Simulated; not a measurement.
# Si6Co6Mg, a composed functional: a self-consistent calculation at fixed positions

Program: an electronic-structure code (development build), plane waves with its own PAW datasets. The cell is a known structure type with other elements put in, at an estimated volume. It was generated, and needn't be a real material.

## Input

Lengths are in Å, energies in eV and positions fractional. Keys for the starting density, mixing and convergence are left out.

```yaml
crystal:
  lattice:
    - [5.005694, 0.0, 0.0]
    - [-2.502847, 4.33506, 0.0]
    - [0.0, 0.0, 7.645014]
  atoms:
    - { symbol: Si, position: [0.3333, 0.6667, 0.0] }
    - { symbol: Si, position: [0.6666, 0.3333, 0.0] }
    - { symbol: Co, position: [0.0, 0.5, 0.24961] }
    - { symbol: Co, position: [0.5, 0.0, 0.24961] }
    - { symbol: Co, position: [0.5, 0.5, 0.24961] }
    - { symbol: Co, position: [0.5, 0.0, 0.75039] }
    - { symbol: Co, position: [0.0, 0.5, 0.75039] }
    - { symbol: Co, position: [0.5, 0.5, 0.75039] }
    - { symbol: Si, position: [0.0, 0.0, 0.33851] }
    - { symbol: Si, position: [0.0, 0.0, 0.66149] }
    - { symbol: Mg, position: [0.0, 0.0, 0.0] }
    - { symbol: Si, position: [0.3333, 0.6667, 0.5] }
    - { symbol: Si, position: [0.6666, 0.3333, 0.5] }
kpoints:
  mp_grid: { grid: [4, 4, 3], shift: [0.0, 0.0, 0.5] }
magnetization:
  spin_polarized: false
scf:
  occupations: { method: cold, width: 0.2957 }
  lower_state_search: "off"
hamiltonian:
  pseudopotentials: { kind: paw }
  xc: { exchange: slater, correlation: lyp }
basis:
  ecutwfc: 420
```

## Result

- Free energy: -35673.2182 eV per cell, -2744.0937 eV per atom (its zero depends on the PAW datasets)
- Energy extrapolated to zero smearing: -35673.3220 eV per cell
- Valence electrons: 136
- k-points at the start of the run: 14
- Spin: not polarised

Electrons near each atom are the smooth valence density's integral over a sphere (radii in Å: Si 1.40, Co 1.39, Mg 1.40). The spheres may overlap, only waves up to 11 Å⁻¹ are summed, and the values aren't ionic charges.

| Atom | Electrons |
|---|---|
| Si 1 | 3.67 |
| Si 2 | 3.67 |
| Co 3 | 17.20 |
| Co 4 | 17.20 |
| Co 5 | 17.20 |
| Co 6 | 17.20 |
| Co 7 | 17.20 |
| Co 8 | 17.20 |
| Si 9 | 3.38 |
| Si 10 | 3.38 |
| Mg 11 | 9.14 |
| Si 12 | 3.58 |
| Si 13 | 3.58 |

Long-wave Fourier components of the smooth valence density, as its integral over the cell times exp(-iG·r), in electrons:

| h k l | d, Å | Re | Im |
|---|---|---|---|
| 0 0 1 | 7.645 | 6.04 | 0.00 |
| 0 1 0 | 4.335 | -21.0 | 0.00 |
| 1 0 0 | 4.335 | -21.0 | 0.00 |
| 1 -1 0 | 4.335 | -21.0 | 0.00 |
| 0 0 2 | 3.822 | -70.8 | 0.00 |
| 0 1 1 | 3.771 | 5.81 | 0.00 |
| 0 1 -1 | 3.771 | 5.81 | 0.00 |
| 1 0 1 | 3.771 | 5.81 | 0.00 |
| 1 0 -1 | 3.771 | 5.81 | 0.00 |
| 1 -1 1 | 3.771 | 5.81 | 0.00 |
| 1 -1 -1 | 3.771 | 5.81 | 0.00 |
| 0 1 2 | 2.867 | 29.0 | 0.00 |
| 0 1 -2 | 2.867 | 29.0 | 0.00 |
| 1 0 2 | 2.867 | 29.0 | 0.00 |

This state isn't known to be the ground state.
